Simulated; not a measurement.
# Sr2F12Pb2, PBE: a self-consistent calculation at fixed positions

Program: an electronic-structure code (development build), plane waves with its own PAW datasets. The cell is disordered. It was generated, and needn't be a real material.

## Input

Lengths are in Å, energies in eV and positions fractional. Keys for the starting density, mixing and convergence are left out.

```yaml
crystal:
  lattice:
    - [6.652824, 0.769881, 1.040735]
    - [-0.728075, 5.453959, 1.483942]
    - [-0.522089, -0.17389, 6.874168]
  atoms:
    - { symbol: Sr, position: [0.496201, 0.32803, 0.072627] }
    - { symbol: Sr, position: [0.903328, 0.229951, 0.670513] }
    - { symbol: F, position: [0.071728, 0.282112, 0.143284] }
    - { symbol: F, position: [0.591072, 0.80899, 0.163207] }
    - { symbol: F, position: [0.130487, 0.797664, 0.653515] }
    - { symbol: F, position: [0.053926, 0.999232, 0.357013] }
    - { symbol: F, position: [0.793074, 0.703098, 0.432054] }
    - { symbol: F, position: [0.300677, 0.524157, 0.707653] }
    - { symbol: F, position: [0.451794, 0.849302, 0.928556] }
    - { symbol: F, position: [0.120303, 0.664317, 0.426034] }
    - { symbol: F, position: [0.822767, 0.480468, 0.263625] }
    - { symbol: F, position: [0.393197, 0.628709, 0.349121] }
    - { symbol: F, position: [0.741607, 0.666355, 0.771176] }
    - { symbol: F, position: [0.870094, 0.074054, 0.112885] }
    - { symbol: Pb, position: [0.091277, 0.739852, 0.035068] }
    - { symbol: Pb, position: [0.490929, 0.92139, 0.550565] }
kpoints:
  mp_grid: { grid: [3, 3, 3], shift: [0.5, 0.5, 0.0] }
magnetization:
  spin_polarized: false
scf:
  occupations: { method: fermi_dirac }
  lower_state_search: "off"
hamiltonian:
  pseudopotentials: { kind: paw }
  xc: pbe
basis:
  ecutwfc: 420
```

## Result

- Free energy: -40590.7654 eV per cell, -2536.9228 eV per atom (its zero depends on the PAW datasets)
- Energy extrapolated to zero smearing: -40590.5680 eV per cell
- Valence electrons: 132
- k-points at the start of the run: 14
- Spin: not polarised

Electrons near each atom are the smooth valence density's integral over a sphere (radii in Å: Sr 1.40, F 0.96, Pb 1.40). The spheres may overlap, only waves up to 11 Å⁻¹ are summed, and the values aren't ionic charges.

| Atom | Electrons |
|---|---|
| Sr 1 | 7.86 |
| Sr 2 | 7.83 |
| F 3 | 6.58 |
| F 4 | 6.53 |
| F 5 | 6.63 |
| F 6 | 6.51 |
| F 7 | 6.53 |
| F 8 | 6.62 |
| F 9 | 6.64 |
| F 10 | 6.53 |
| F 11 | 6.58 |
| F 12 | 6.54 |
| F 13 | 6.63 |
| F 14 | 6.60 |
| Pb 15 | 11.71 |
| Pb 16 | 11.70 |

Long-wave Fourier components of the smooth valence density, as its integral over the cell times exp(-iG·r), in electrons:

| h k l | d, Å | Re | Im |
|---|---|---|---|
| 1 0 0 | 6.758 | 8.19 | -2.14 |
| 0 0 1 | 6.668 | -2.92 | -12.4 |
| 0 1 0 | 5.525 | -0.50 | 33.7 |
| 1 0 1 | 4.928 | 4.51 | -6.22 |
| 0 1 1 | 4.880 | -4.21 | -9.68 |
| 1 0 -1 | 4.583 | -5.87 | 9.26 |
| 1 1 0 | 4.288 | 6.77 | -6.07 |
| 1 -1 0 | 4.267 | -8.90 | 10.0 |
| 1 1 1 | 4.068 | 0.45 | 2.87 |
| 1 -1 -1 | 3.853 | 4.15 | 7.84 |
| 0 1 -1 | 3.821 | 4.30 | -11.5 |
| 1 -1 1 | 3.382 | 3.79 | -5.61 |
| 2 0 0 | 3.379 | 15.7 | -1.16 |
| 0 0 2 | 3.334 | 0.74 | -14.4 |

This state isn't known to be the ground state.
